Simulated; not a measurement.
# SbCuHf, r2SCAN: a self-consistent calculation at fixed positions

Program: an electronic-structure code (development build), plane waves with its own PAW datasets. The cell is a known structure type with other elements put in, then strained and with its atoms displaced. It was generated, and needn't be a real material.

## Input

Lengths are in Å, energies in eV and positions fractional. Keys for the starting density, mixing and convergence are left out.

```yaml
crystal:
  lattice:
    - [2.113413, 3.683552, 0.05919]
    - [-1.83233, 3.521268, 0.10956]
    - [-0.081674, 0.157977, 6.669631]
  atoms:
    - { symbol: Sb, position: [0.323805, 0.341524, 0.20971] }
    - { symbol: Cu, position: [0.338831, 0.326525, 0.638564] }
    - { symbol: Hf, position: [0.98384, 0.006169, 0.992264] }
kpoints:
  mp_grid: { grid: [5, 5, 3], shift: [0.0, 0.5, 0.5] }
magnetization:
  spin_polarized: false
scf:
  occupations: { method: fermi_dirac }
  lower_state_search: "off"
hamiltonian:
  pseudopotentials: { kind: paw }
  xc: r2scan
basis:
  ecutwfc: 500
```

## Result

- Free energy: -28861.1212 eV per cell, -9620.3737 eV per atom (its zero depends on the PAW datasets)
- Energy extrapolated to zero smearing: -28861.1005 eV per cell
- Valence electrons: 60
- k-points at the start of the run: 38
- Spin: not polarised

Electrons near each atom are the smooth valence density's integral over a sphere (radii in Å: Sb 1.40, Cu 1.40, Hf 1.40). The spheres may overlap, only waves up to 11 Å⁻¹ are summed, and the values aren't ionic charges.

| Atom | Electrons |
|---|---|
| Sb 1 | 13.36 |
| Cu 2 | 18.04 |
| Hf 3 | 23.82 |

Long-wave Fourier components of the smooth valence density, as its integral over the cell times exp(-iG·r), in electrons:

| h k l | d, Å | Re | Im |
|---|---|---|---|
| 0 0 1 | 6.662 | 15.3 | 1.95 |
| 1 1 0 | 3.590 | 6.00 | 23.5 |
| 1 0 0 | 3.575 | 6.18 | -20.4 |
| 0 1 0 | 3.339 | 6.06 | -22.3 |
| 0 0 2 | 3.331 | 7.28 | -18.1 |
| 1 1 1 | 3.227 | 19.6 | -5.48 |
| 1 0 -1 | 3.152 | 20.2 | 9.01 |
| 1 0 1 | 3.149 | 23.3 | 6.52 |
| 1 1 -1 | 3.098 | 23.4 | -4.53 |
| 0 1 1 | 3.042 | 23.2 | 6.07 |
| 0 1 -1 | 2.931 | 17.3 | 5.45 |
| 1 1 2 | 2.503 | 34.0 | 3.28 |
| 1 0 -2 | 2.438 | 33.1 | -0.74 |
| 1 0 2 | 2.436 | 4.52 | 18.9 |

This state isn't known to be the ground state.
